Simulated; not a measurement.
# Sb4Se2, PBEsol: a self-consistent calculation at fixed positions

Program: an electronic-structure code (development build), plane waves with its own PAW datasets. The cell is a known structure type with other elements put in, then strained and with its atoms displaced. It was generated, and needn't be a real material.

## Input

Lengths are in Å, energies in eV and positions fractional. Keys for the starting density, mixing and convergence are left out.

```yaml
crystal:
  lattice:
    - [4.307398, 0.001603, -0.004005]
    - [0.001603, 4.309392, -0.001459]
    - [-0.008203, -0.002988, 8.815425]
  atoms:
    - { symbol: Sb, position: [0.074062, 0.490589, 0.334562] }
    - { symbol: Sb, position: [0.478204, 0.053254, 0.657155] }
    - { symbol: Sb, position: [0.975548, 0.993696, 0.983001] }
    - { symbol: Sb, position: [0.536031, 0.537447, 0.986184] }
    - { symbol: Se, position: [0.926026, 0.539855, 0.717901] }
    - { symbol: Se, position: [0.499004, 0.975302, 0.249091] }
kpoints:
  mp_grid: { grid: [4, 4, 2], shift: [0.5, 0.5, 0.0] }
magnetization:
  spin_polarized: false
scf:
  occupations: { method: gaussian, width: 0.11 }
  lower_state_search: "off"
hamiltonian:
  pseudopotentials: { kind: paw }
  xc: pbesol
basis:
  ecutwfc: 420
```

## Result

- Free energy: -36478.9751 eV per cell, -6079.8292 eV per atom (its zero depends on the PAW datasets)
- Energy extrapolated to zero smearing: -36478.9631 eV per cell
- Valence electrons: 92
- k-points at the start of the run: 16
- Spin: not polarised

Electrons near each atom are the smooth valence density's integral over a sphere (radii in Å: Sb 1.40, Se 1.40). The spheres may overlap, only waves up to 11 Å⁻¹ are summed, and the values aren't ionic charges.

| Atom | Electrons |
|---|---|
| Sb 1 | 12.82 |
| Sb 2 | 12.83 |
| Sb 3 | 13.04 |
| Sb 4 | 13.04 |
| Se 5 | 14.86 |
| Se 6 | 14.84 |

Long-wave Fourier components of the smooth valence density, as its integral over the cell times exp(-iG·r), in electrons:

| h k l | d, Å | Re | Im |
|---|---|---|---|
| 0 0 1 | 8.815 | 10.0 | 1.99 |
| 0 0 2 | 4.408 | -12.8 | -1.44 |
| 0 1 0 | 4.309 | -0.05 | 3.95 |
| 1 0 0 | 4.307 | -2.31 | 3.43 |
| 1 0 -1 | 3.873 | 7.61 | -0.71 |
| 0 1 -1 | 3.873 | 1.61 | 11.0 |
| 0 1 1 | 3.870 | 3.60 | -2.01 |
| 1 0 1 | 3.867 | -9.97 | 12.8 |
| 1 0 -2 | 3.083 | -2.10 | -10.5 |
| 0 1 -2 | 3.082 | 1.71 | 10.8 |
| 0 1 2 | 3.080 | -1.48 | -11.5 |
| 1 0 2 | 3.078 | 5.27 | 13.0 |
| 1 1 0 | 3.048 | -21.8 | -1.12 |
| 1 -1 0 | 3.045 | -17.0 | -4.07 |

This state isn't known to be the ground state.
